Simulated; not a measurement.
# Ba2CrClO2, r2SCAN +U with spin-orbit coupling: a self-consistent calculation at fixed positions

Program: an electronic-structure code (development build), plane waves with its own PAW datasets. The cell is a known structure type with other elements put in, at an estimated volume. It was generated, and needn't be a real material.

## Input

Lengths are in Å, energies in eV and positions fractional. Keys for the starting density, mixing and convergence are left out.

```yaml
crystal:
  lattice:
    - [2.134802, 3.697584, 0.0]
    - [-2.134802, 3.697584, 0.0]
    - [0.0, -2.465056, 9.535847]
  atoms:
    - { symbol: Ba, position: [0.255, 0.255, 0.765] }
    - { symbol: Ba, position: [0.745, 0.745, 0.235] }
    - { symbol: Cr, position: [0.5, 0.5, 0.5], spin: 3, spin_axis: [0.0, -0.25028, 0.96817] }
    - { symbol: Cl, position: [0.0, 0.0, 0.0] }
    - { symbol: O, position: [0.437, 0.437, 0.311] }
    - { symbol: O, position: [0.563, 0.563, 0.689] }
kpoints:
  mp_grid: { grid: [5, 5, 2], shift: [0.0, 0.0, 0.5] }
magnetization:
  noncollinear: true
  spin_orbit: true
scf:
  occupations: { method: fermi_dirac, width: 0.032 }
hamiltonian:
  pseudopotentials: { kind: paw_fr }
  xc: r2scan
  hubbard:
    projectors: all-electron-ortho-atomic
    sites: [{ species: Cr, l: d, u_eff: 3.77 }]
basis:
  ecutwfc: 500
```

## Result

- Free energy: -17511.1194 eV per cell, -2918.5199 eV per atom (its zero depends on the PAW datasets)
- Energy extrapolated to zero smearing: -17511.1190 eV per cell
- Valence electrons: 53
- k-points at the start of the run: 15
- Spin: spinor wavefunctions
- Total spin moment of the cell: about (0.0, -1.2, 4.8) μB

Electrons near each atom are the smooth valence density's integral over a sphere (radii in Å: Ba 1.40, Cr 1.40, Cl 1.28, O 0.95). The spheres may overlap, only waves up to 11 Å⁻¹ are summed, and the values aren't ionic charges. The spin moments are the program's own, under a smooth weight round each atom that overlaps its neighbours', so an atom can show some of a neighbour's spin and they needn't add up to the total.

| Atom | Electrons | Spin moment (x, y, z), μB |
|---|---|---|
| Ba 1 | 7.40 | 0.00, -0.01, 0.03 |
| Ba 2 | 7.40 | 0.00, -0.01, 0.03 |
| Cr 3 | 13.99 | 0.00, -0.90, 3.48 |
| Cl 4 | 6.24 | 0.00, 0.00, 0.00 |
| O 5 | 5.77 | 0.00, -0.08, 0.31 |
| O 6 | 5.77 | 0.00, -0.08, 0.31 |

Eigenvalues of the Hubbard occupation matrices (spin and orbital together):

- Cr 3 3d: 0.00 0.00 0.09 0.09 0.12 0.59 0.98 0.98 0.99 0.99

Long-wave Fourier components of the smooth valence density, as its integral over the cell times exp(-iG·r), in electrons:

| h k l | d, Å | Re | Im |
|---|---|---|---|
| 0 0 1 | 9.536 | -9.52 | 0.00 |
| 0 0 2 | 4.768 | -3.21 | 0.00 |
| 0 1 0 | 3.667 | -15.9 | 0.00 |
| 1 0 0 | 3.667 | -15.9 | 0.00 |
| 1 1 -1 | 3.667 | -15.9 | 0.00 |
| 0 1 -1 | 3.580 | 12.9 | 0.00 |
| 1 0 -1 | 3.580 | 12.9 | 0.00 |
| 1 1 0 | 3.580 | 12.9 | 0.00 |
| 0 1 1 | 3.285 | 21.8 | 0.00 |
| 1 0 1 | 3.285 | 21.8 | 0.00 |
| 1 1 -2 | 3.285 | 21.8 | 0.00 |
| 0 0 3 | 3.179 | 0.65 | 0.00 |
| 0 1 -2 | 3.106 | -3.25 | 0.00 |
| 1 0 -2 | 3.106 | -3.25 | 0.00 |

This state isn't known to be the ground state.
